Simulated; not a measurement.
# Ni4As4Se4, PBEsol: a self-consistent calculation at fixed positions

Program: an electronic-structure code (development build), plane waves with its own PAW datasets. The cell is a known structure type with other elements put in, at an estimated volume. It was generated, and needn't be a real material.

## Input

Lengths are in Å, energies in eV and positions fractional. Keys for the starting density, mixing and convergence are left out.

```yaml
crystal:
  lattice:
    - [5.879298, 0.0, 0.0]
    - [0.0, 5.879298, 0.0]
    - [0.0, 0.0, 5.879298]
  atoms:
    - { symbol: Ni, position: [0.9944, 0.9944, 0.9944] }
    - { symbol: Ni, position: [0.5056, 0.0056, 0.4944] }
    - { symbol: Ni, position: [0.4944, 0.5056, 0.0056] }
    - { symbol: Ni, position: [0.0056, 0.4944, 0.5056] }
    - { symbol: As, position: [0.6182, 0.6182, 0.6182] }
    - { symbol: As, position: [0.8818, 0.3818, 0.1182] }
    - { symbol: As, position: [0.1182, 0.8818, 0.3818] }
    - { symbol: As, position: [0.3818, 0.1182, 0.8818] }
    - { symbol: Se, position: [0.3849, 0.3849, 0.3849] }
    - { symbol: Se, position: [0.1151, 0.6151, 0.8849] }
    - { symbol: Se, position: [0.8849, 0.1151, 0.6151] }
    - { symbol: Se, position: [0.6151, 0.8849, 0.1151] }
kpoints:
  mp_grid: { grid: [3, 3, 3], shift: [0.5, 0.5, 0.5] }
magnetization:
  spin_polarized: false
scf:
  occupations: { method: fermi_dirac }
  lower_state_search: "off"
hamiltonian:
  pseudopotentials: { kind: paw }
  xc: pbesol
basis:
  ecutwfc: 420
```

## Result

- Free energy: -64172.6169 eV per cell, -5347.7181 eV per atom (its zero depends on the PAW datasets)
- Energy extrapolated to zero smearing: -64172.4738 eV per cell
- Valence electrons: 196
- k-points at the start of the run: 4
- Spin: not polarised

Electrons near each atom are the smooth valence density's integral over a sphere (radii in Å: Ni 1.38, As 1.40, Se 1.40). The spheres may overlap, only waves up to 11 Å⁻¹ are summed, and the values aren't ionic charges.

| Atom | Electrons |
|---|---|
| Ni 1 | 17.82 |
| Ni 2 | 17.82 |
| Ni 3 | 17.82 |
| Ni 4 | 17.82 |
| As 5 | 14.02 |
| As 6 | 14.02 |
| As 7 | 14.02 |
| As 8 | 14.02 |
| Se 9 | 15.12 |
| Se 10 | 15.12 |
| Se 11 | 15.12 |
| Se 12 | 15.12 |

Long-wave Fourier components of the smooth valence density, as its integral over the cell times exp(-iG·r), in electrons:

| h k l | d, Å | Re | Im |
|---|---|---|---|
| 0 1 1 | 4.157 | 0.00 | 3.87 |
| 0 1 -1 | 4.157 | 0.00 | 3.87 |
| 1 0 1 | 4.157 | 0.00 | 3.87 |
| 1 0 -1 | 4.157 | 0.00 | -3.87 |
| 1 1 0 | 4.157 | 0.00 | 3.87 |
| 1 -1 0 | 4.157 | 0.00 | 3.87 |
| 1 1 1 | 3.394 | 20.5 | 0.18 |
| 1 1 -1 | 3.394 | 20.5 | -0.18 |
| 1 -1 1 | 3.394 | 20.5 | -0.18 |
| 1 -1 -1 | 3.394 | 20.5 | 0.18 |
| 0 0 2 | 2.940 | 62.4 | 0.00 |
| 0 2 0 | 2.940 | 62.4 | 0.00 |
| 2 0 0 | 2.940 | 62.4 | 0.00 |
| 0 1 2 | 2.629 | 0.00 | 0.78 |

This state isn't known to be the ground state.
